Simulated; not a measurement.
# GeF6Na, r2SCAN: a self-consistent calculation at fixed positions

Program: an electronic-structure code (development build), plane waves with its own PAW datasets. The cell is a known structure type with other elements put in, then strained and with its atoms displaced. It was generated, and needn't be a real material.

## Input

Lengths are in Å, energies in eV and positions fractional. Keys for the starting density, mixing and convergence are left out.

```yaml
crystal:
  lattice:
    - [0.010007, 4.076225, 4.085826]
    - [4.035831, 0.080196, 4.015638]
    - [4.022786, 3.992992, 0.09324]
  atoms:
    - { symbol: Ge, position: [0.042016, 0.999046, 0.954593] }
    - { symbol: F, position: [0.834342, 0.18044, 0.200092] }
    - { symbol: F, position: [0.250852, 0.777862, 0.214414] }
    - { symbol: F, position: [0.166255, 0.782089, 0.838073] }
    - { symbol: F, position: [0.765697, 0.285334, 0.776751] }
    - { symbol: F, position: [0.216444, 0.221009, 0.769903] }
    - { symbol: F, position: [0.785305, 0.792372, 0.207701] }
    - { symbol: Na, position: [0.493745, 0.507366, 0.483286] }
kpoints:
  mp_grid: { grid: [4, 4, 4], shift: [0.0, 0.0, 0.0] }
magnetization:
  spin_polarized: false
scf:
  occupations: { method: fermi_dirac }
  lower_state_search: "off"
hamiltonian:
  pseudopotentials: { kind: paw }
  xc: r2scan
basis:
  ecutwfc: 500
```

## Result

- Free energy: -10647.1759 eV per cell, -1330.8970 eV per atom (its zero depends on the PAW datasets)
- Energy extrapolated to zero smearing: -10647.0481 eV per cell
- Valence electrons: 65
- k-points at the start of the run: 36
- Spin: not polarised

Electrons near each atom are the smooth valence density's integral over a sphere (radii in Å: Ge 1.40, F 0.96, Na 1.40). The spheres may overlap, only waves up to 11 Å⁻¹ are summed, and the values aren't ionic charges.

| Atom | Electrons |
|---|---|
| Ge 1 | 18.21 |
| F 2 | 6.73 |
| F 3 | 6.71 |
| F 4 | 7.20 |
| F 5 | 6.68 |
| F 6 | 6.92 |
| F 7 | 6.67 |
| Na 8 | 8.41 |

Long-wave Fourier components of the smooth valence density, as its integral over the cell times exp(-iG·r), in electrons:

| h k l | d, Å | Re | Im |
|---|---|---|---|
| 1 1 1 | 4.698 | 12.9 | -1.17 |
| 1 0 0 | 4.683 | 13.0 | -3.31 |
| 0 1 0 | 4.574 | 10.1 | 0.82 |
| 0 0 1 | 4.554 | 13.4 | 1.94 |
| 0 1 1 | 4.024 | 32.8 | 1.81 |
| 1 1 0 | 4.002 | 30.3 | -3.91 |
| 1 0 1 | 3.992 | 30.3 | 0.88 |
| 2 1 1 | 2.886 | 6.28 | 1.25 |
| 1 2 1 | 2.846 | 6.40 | -4.36 |
| 1 -1 0 | 2.835 | 8.43 | -2.26 |
| 1 1 2 | 2.833 | 7.98 | 8.06 |
| 1 0 -1 | 2.829 | 9.02 | -6.12 |
| 0 1 -1 | 2.770 | 5.64 | 2.33 |
| 2 2 1 | 2.445 | -0.98 | -3.61 |

This state isn't known to be the ground state.
